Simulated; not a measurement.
# Hf2Si2Se2, PBE: a self-consistent calculation at fixed positions

Program: an electronic-structure code (development build), plane waves with its own PAW datasets. The cell matches entry 1538433 of the Crystallography Open Database, at 0.980 times its volume per atom.

## Input

Lengths are in Å, energies in eV and positions fractional. Keys for the starting density, mixing and convergence are left out.

```yaml
crystal:
  lattice:
    - [3.605049, 0.0, 0.0]
    - [0.0, 3.605049, 0.0]
    - [0.0, 0.0, 8.262813]
  atoms:
    - { symbol: Hf, position: [0.0, 0.5, 0.259] }
    - { symbol: Hf, position: [0.5, 0.0, 0.741] }
    - { symbol: Si, position: [0.0, 0.0, 0.0] }
    - { symbol: Si, position: [0.5, 0.5, 0.0] }
    - { symbol: Se, position: [0.0, 0.5, 0.615] }
    - { symbol: Se, position: [0.5, 0.0, 0.385] }
kpoints:
  mp_grid: { grid: [5, 5, 2], shift: [0.5, 0.5, 0.5] }
magnetization:
  spin_polarized: false
scf:
  occupations: { method: fermi_dirac }
  lower_state_search: "off"
hamiltonian:
  pseudopotentials: { kind: paw }
  xc: pbe
basis:
  ecutwfc: 420
```

## Result

- Free energy: -43658.3899 eV per cell, -7276.3983 eV per atom (its zero depends on the PAW datasets)
- Energy extrapolated to zero smearing: -43658.3656 eV per cell
- Valence electrons: 92
- k-points at the start of the run: 6
- Spin: not polarised

Electrons near each atom are the smooth valence density's integral over a sphere (radii in Å: Hf 1.40, Si 1.40, Se 1.40). The spheres may overlap, only waves up to 11 Å⁻¹ are summed, and the values aren't ionic charges.

| Atom | Electrons |
|---|---|
| Hf 1 | 24.01 |
| Hf 2 | 24.01 |
| Si 3 | 3.58 |
| Si 4 | 3.58 |
| Se 5 | 15.24 |
| Se 6 | 15.24 |

Long-wave Fourier components of the smooth valence density, as its integral over the cell times exp(-iG·r), in electrons:

| h k l | d, Å | Re | Im |
|---|---|---|---|
| 0 0 1 | 8.263 | -18.5 | 0.00 |
| 0 0 2 | 4.131 | -33.5 | 0.00 |
| 0 1 1 | 3.304 | 0.00 | 21.5 |
| 0 1 -1 | 3.304 | 0.00 | -21.5 |
| 1 0 1 | 3.304 | 0.00 | -21.5 |
| 1 0 -1 | 3.304 | 0.00 | 21.5 |
| 0 0 3 | 2.754 | 18.5 | 0.00 |
| 0 1 2 | 2.716 | 0.00 | 16.6 |
| 0 1 -2 | 2.716 | 0.00 | -16.6 |
| 1 0 2 | 2.716 | 0.00 | -16.6 |
| 1 0 -2 | 2.716 | 0.00 | 16.6 |
| 1 1 0 | 2.549 | -49.0 | 0.00 |
| 1 -1 0 | 2.549 | -49.0 | 0.00 |
| 1 1 1 | 2.436 | 16.6 | 0.00 |

This state isn't known to be the ground state.
